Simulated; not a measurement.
# B2O6Li2Cd2, a composed functional: a self-consistent calculation at fixed positions

Program: an electronic-structure code (development build), plane waves with its own PAW datasets. The cell is strained, with displaced atoms. It was generated, and needn't be a real material.

## Input

Lengths are in Å, energies in eV and positions fractional. Keys for the starting density, mixing and convergence are left out.

```yaml
crystal:
  lattice:
    - [2.011954, 4.084708, 2.65911]
    - [6.191308, 3.4e-05, 6.8e-05]
    - [-0.033484, 0.131342, -5.318142]
  atoms:
    - { symbol: B, position: [0.177761, 0.741525, 0.904942] }
    - { symbol: B, position: [0.780766, 0.270892, 0.058996] }
    - { symbol: O, position: [0.341962, 0.801283, 0.846209] }
    - { symbol: O, position: [0.575432, 0.206002, 0.102568] }
    - { symbol: O, position: [0.263544, 0.686071, 0.222986] }
    - { symbol: O, position: [0.744529, 0.31192, 0.801007] }
    - { symbol: Li, position: [0.433924, 0.328615, 0.355737] }
    - { symbol: Li, position: [0.575232, 0.626919, 0.611684] }
    - { symbol: Cd, position: [0.154023, 0.266709, 0.760485] }
    - { symbol: Cd, position: [0.839328, 0.771358, 0.239112] }
    - { symbol: O, position: [0.031087, 0.346204, 0.260784] }
    - { symbol: O, position: [0.931506, 0.69523, 0.707737] }
kpoints:
  mp_grid: { grid: [4, 3, 4], shift: [0.5, 0.5, 0.0] }
magnetization:
  spin_polarized: false
scf:
  occupations: { method: fermi_dirac, width: 0.0212 }
  lower_state_search: "off"
hamiltonian:
  pseudopotentials: { kind: paw }
  xc: { exchange: { rpw86: 0.12, slater: 0.88 }, correlation: lyp }
basis:
  ecutwfc: 420
```

## Result

- Free energy: -20185.9837 eV per cell, -1682.1653 eV per atom (its zero depends on the PAW datasets)
- Energy extrapolated to zero smearing: -20185.9837 eV per cell
- Valence electrons: 88
- k-points at the start of the run: 24
- Spin: not polarised

Electrons near each atom are the smooth valence density's integral over a sphere (radii in Å: B 1.15, O 0.95, Li 1.40, Cd 1.40). The spheres may overlap, only waves up to 11 Å⁻¹ are summed, and the values aren't ionic charges.

| Atom | Electrons |
|---|---|
| B 1 | 5.72 |
| B 2 | 5.17 |
| O 3 | 5.93 |
| O 4 | 5.85 |
| O 5 | 5.73 |
| O 6 | 5.91 |
| Li 7 | 3.78 |
| Li 8 | 4.05 |
| Cd 9 | 18.88 |
| Cd 10 | 18.67 |
| O 11 | 5.69 |
| O 12 | 5.82 |

Long-wave Fourier components of the smooth valence density, as its integral over the cell times exp(-iG·r), in electrons:

| h k l | d, Å | Re | Im |
|---|---|---|---|
| 0 1 0 | 5.579 | -8.92 | 0.23 |
| 0 0 1 | 4.529 | 10.5 | 0.88 |
| 1 0 -1 | 4.428 | -21.0 | -1.57 |
| 1 1 0 | 4.354 | -15.6 | 3.94 |
| 1 0 0 | 4.149 | 16.3 | -0.27 |
| 0 1 1 | 3.976 | 23.4 | -4.94 |
| 1 1 -1 | 3.975 | -15.7 | 0.52 |
| 0 1 -1 | 3.186 | -15.2 | -0.95 |
| 1 -1 -1 | 3.117 | -3.98 | 0.66 |
| 1 2 0 | 2.992 | -13.6 | 6.26 |
| 1 -1 0 | 2.799 | 6.33 | -0.04 |
| 0 2 0 | 2.790 | -45.8 | 7.49 |
| 1 1 1 | 2.675 | 22.6 | 1.66 |
| 1 2 -1 | 2.674 | 11.0 | -2.52 |

This state isn't known to be the ground state.
